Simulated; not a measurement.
# O4CdSc, PBE: a self-consistent calculation at fixed positions

Program: an electronic-structure code (development build), plane waves with its own PAW datasets. The cell is a crystal's, with a point defect. It was generated, and needn't be a real material.

## Input

Lengths are in Å, energies in eV and positions fractional. Keys for the starting density, mixing and convergence are left out.

```yaml
crystal:
  lattice:
    - [3.340688, 3.290303, 0.000931]
    - [3.373696, -3.32415, 0.00014]
    - [-0.000536, -0.000406, -3.360594]
  atoms:
    - { symbol: O, position: [0.153483, 0.15648, 0.511753] }
    - { symbol: O, position: [0.833277, 0.840042, 0.499956] }
    - { symbol: Cd, position: [0.498389, 0.493534, 0.495794] }
    - { symbol: O, position: [0.270931, 0.715591, 0.001607] }
    - { symbol: O, position: [0.725719, 0.277672, 0.997495] }
    - { symbol: Sc, position: [0.997797, 0.004304, 0.99407] }
kpoints:
  mp_grid: { grid: [4, 4, 5], shift: [0.5, 0.5, 0.0] }
magnetization:
  spin_polarized: false
scf:
  occupations: { method: fermi_dirac }
  lower_state_search: "off"
hamiltonian:
  pseudopotentials: { kind: paw }
  xc: pbe
basis:
  ecutwfc: 420
```

## Result

- Free energy: -12656.0391 eV per cell, -2109.3398 eV per atom (its zero depends on the PAW datasets)
- Energy extrapolated to zero smearing: -12655.9343 eV per cell
- Valence electrons: 55
- k-points at the start of the run: 40
- Spin: not polarised

Electrons near each atom are the smooth valence density's integral over a sphere (radii in Å: O 0.95, Cd 1.40, Sc 1.40). The spheres may overlap, only waves up to 11 Å⁻¹ are summed, and the values aren't ionic charges.

| Atom | Electrons |
|---|---|
| O 1 | 5.58 |
| O 2 | 5.54 |
| Cd 3 | 18.71 |
| O 4 | 5.56 |
| O 5 | 5.60 |
| Sc 6 | 11.29 |

Long-wave Fourier components of the smooth valence density, as its integral over the cell times exp(-iG·r), in electrons:

| h k l | d, Å | Re | Im |
|---|---|---|---|
| 0 1 0 | 4.736 | -4.38 | -0.88 |
| 1 0 0 | 4.688 | -3.93 | 0.17 |
| 0 0 1 | 3.361 | -7.33 | 0.26 |
| 1 1 0 | 3.357 | 26.7 | 0.72 |
| 1 -1 0 | 3.307 | 21.4 | 0.23 |
| 0 1 -1 | 2.741 | 12.0 | -0.46 |
| 0 1 1 | 2.741 | 12.7 | 0.99 |
| 1 0 -1 | 2.732 | 12.7 | -0.69 |
| 1 0 1 | 2.731 | 13.0 | 0.75 |
| 1 1 -1 | 2.375 | 4.06 | -0.06 |
| 1 1 1 | 2.375 | 4.62 | -0.42 |
| 0 2 0 | 2.368 | 6.55 | 0.27 |
| 1 -1 -1 | 2.357 | -20.2 | 0.25 |
| 1 -1 1 | 2.357 | -20.2 | 0.54 |

This state isn't known to be the ground state.
